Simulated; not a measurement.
# CsAs, r2SCAN: a self-consistent calculation at fixed positions

Program: an electronic-structure code (development build), plane waves with its own PAW datasets. The cell is a known structure type with other elements put in, at an estimated volume. It was generated, and needn't be a real material.

## Input

Lengths are in Å, energies in eV and positions fractional. Keys for the starting density, mixing and convergence are left out.

```yaml
crystal:
  lattice:
    - [0.0, 3.351692, 3.351692]
    - [3.351692, 0.0, 3.351692]
    - [3.351692, 3.351692, 0.0]
  atoms:
    - { symbol: Cs, position: [0.0, 0.0, 0.0] }
    - { symbol: As, position: [0.5, 0.5, 0.5] }
kpoints:
  mp_grid: { grid: [5, 5, 5], shift: [0.0, 0.0, 0.0] }
magnetization:
  spin_polarized: false
scf:
  occupations: { method: gaussian, width: 0.0858 }
  lower_state_search: "off"
hamiltonian:
  pseudopotentials: { kind: paw }
  xc: r2scan
basis:
  ecutwfc: 500
```

## Result

- Free energy: -10549.1445 eV per cell, -5274.5722 eV per atom (its zero depends on the PAW datasets)
- Energy extrapolated to zero smearing: -10549.1339 eV per cell
- Valence electrons: 24
- k-points at the start of the run: 10
- Spin: not polarised

Electrons near each atom are the smooth valence density's integral over a sphere (radii in Å: Cs 1.40, As 1.40). The spheres may overlap, only waves up to 11 Å⁻¹ are summed, and the values aren't ionic charges.

| Atom | Electrons |
|---|---|
| Cs 1 | 6.71 |
| As 2 | 13.78 |

Long-wave Fourier components of the smooth valence density, as its integral over the cell times exp(-iG·r), in electrons:

| h k l | d, Å | Re | Im |
|---|---|---|---|
| 0 0 1 | 3.870 | -7.13 | 0.00 |
| 0 1 0 | 3.870 | -7.13 | 0.00 |
| 1 0 0 | 3.870 | -7.13 | 0.00 |
| 1 1 1 | 3.870 | -7.13 | 0.00 |
| 0 1 1 | 3.352 | 14.4 | 0.00 |
| 1 0 1 | 3.352 | 14.4 | 0.00 |
| 1 1 0 | 3.352 | 14.4 | 0.00 |
| 1 2 1 | 2.370 | 9.85 | 0.00 |
| 2 1 1 | 2.370 | 9.85 | 0.00 |
| 0 1 -1 | 2.370 | 9.85 | 0.00 |
| 1 0 -1 | 2.370 | 9.85 | 0.00 |
| 1 1 2 | 2.370 | 9.85 | 0.00 |
| 1 -1 0 | 2.370 | 9.85 | 0.00 |
| 1 1 -1 | 2.021 | -6.53 | 0.00 |

This state isn't known to be the ground state.
